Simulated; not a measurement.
# Ag2Te6, RPBE: a self-consistent calculation at fixed positions

Program: an electronic-structure code (development build), plane waves with its own PAW datasets. The cell is a crystal's, with a point defect. It was generated, and needn't be a real material.

## Input

Lengths are in Å, energies in eV and positions fractional. Keys for the starting density, mixing and convergence are left out.

```yaml
crystal:
  lattice:
    - [0.038859, -0.025595, 5.2948]
    - [-4.349319, -2.579472, -1.784673]
    - [4.320829, -7.7371, 0.068222]
  atoms:
    - { symbol: Ag, position: [0.958655, 0.930275, 0.993066] }
    - { symbol: Te, position: [0.481198, 0.487819, 0.509222] }
    - { symbol: Te, position: [0.252949, 0.766219, 0.220624] }
    - { symbol: Ag, position: [0.803292, 0.205154, 0.743268] }
    - { symbol: Te, position: [0.752504, 0.306176, 0.2527] }
    - { symbol: Te, position: [0.254743, 0.751314, 0.708282] }
    - { symbol: Te, position: [0.525778, 0.516329, 0.005017] }
    - { symbol: Te, position: [0.081661, 0.983662, 0.472457] }
kpoints:
  mp_grid: { grid: [4, 4, 2], shift: [0.5, 0.0, 0.0] }
magnetization:
  spin_polarized: false
scf:
  occupations: { method: fermi_dirac, width: 0.0175 }
  lower_state_search: "off"
hamiltonian:
  pseudopotentials: { kind: paw }
  xc: rpbe
basis:
  ecutwfc: 420
```

## Result

- Free energy: -57128.0383 eV per cell, -7141.0048 eV per atom (its zero depends on the PAW datasets)
- Energy extrapolated to zero smearing: -57128.0370 eV per cell
- Valence electrons: 134
- k-points at the start of the run: 16
- Spin: not polarised

Electrons near each atom are the smooth valence density's integral over a sphere (radii in Å: Ag 1.40, Te 1.40). The spheres may overlap, only waves up to 11 Å⁻¹ are summed, and the values aren't ionic charges.

| Atom | Electrons |
|---|---|
| Ag 1 | 18.00 |
| Te 2 | 14.05 |
| Te 3 | 14.05 |
| Ag 4 | 17.85 |
| Te 5 | 14.04 |
| Te 6 | 14.09 |
| Te 7 | 14.07 |
| Te 8 | 14.11 |

Long-wave Fourier components of the smooth valence density, as the integral over the cell of the density times exp(-iG·r), in electrons:

| h k l | d, Å | Re | Im |
|---|---|---|---|
| 0 0 1 | 8.857 | 1.31 | 1.54 |
| 0 1 0 | 5.048 | 3.31 | 6.53 |
| 1 0 0 | 4.985 | 6.27 | 0.99 |
| 0 1 1 | 4.441 | 5.95 | 13.0 |
| 0 0 2 | 4.429 | 1.59 | -8.03 |
| 1 0 1 | 4.390 | 0.68 | 16.6 |
| 1 -1 0 | 4.356 | 1.07 | -5.68 |
| 0 1 -1 | 4.332 | -1.40 | 1.82 |
| 1 0 -1 | 4.300 | 8.26 | 9.84 |
| 1 -1 -1 | 3.914 | 21.4 | 3.98 |
| 1 -1 1 | 3.903 | -7.45 | 0.27 |
| 0 1 2 | 3.378 | 7.37 | 16.8 |
| 1 0 2 | 3.352 | -9.58 | 0.40 |
| 0 1 -2 | 3.282 | -6.72 | 5.80 |

This state isn't known to be the ground state.
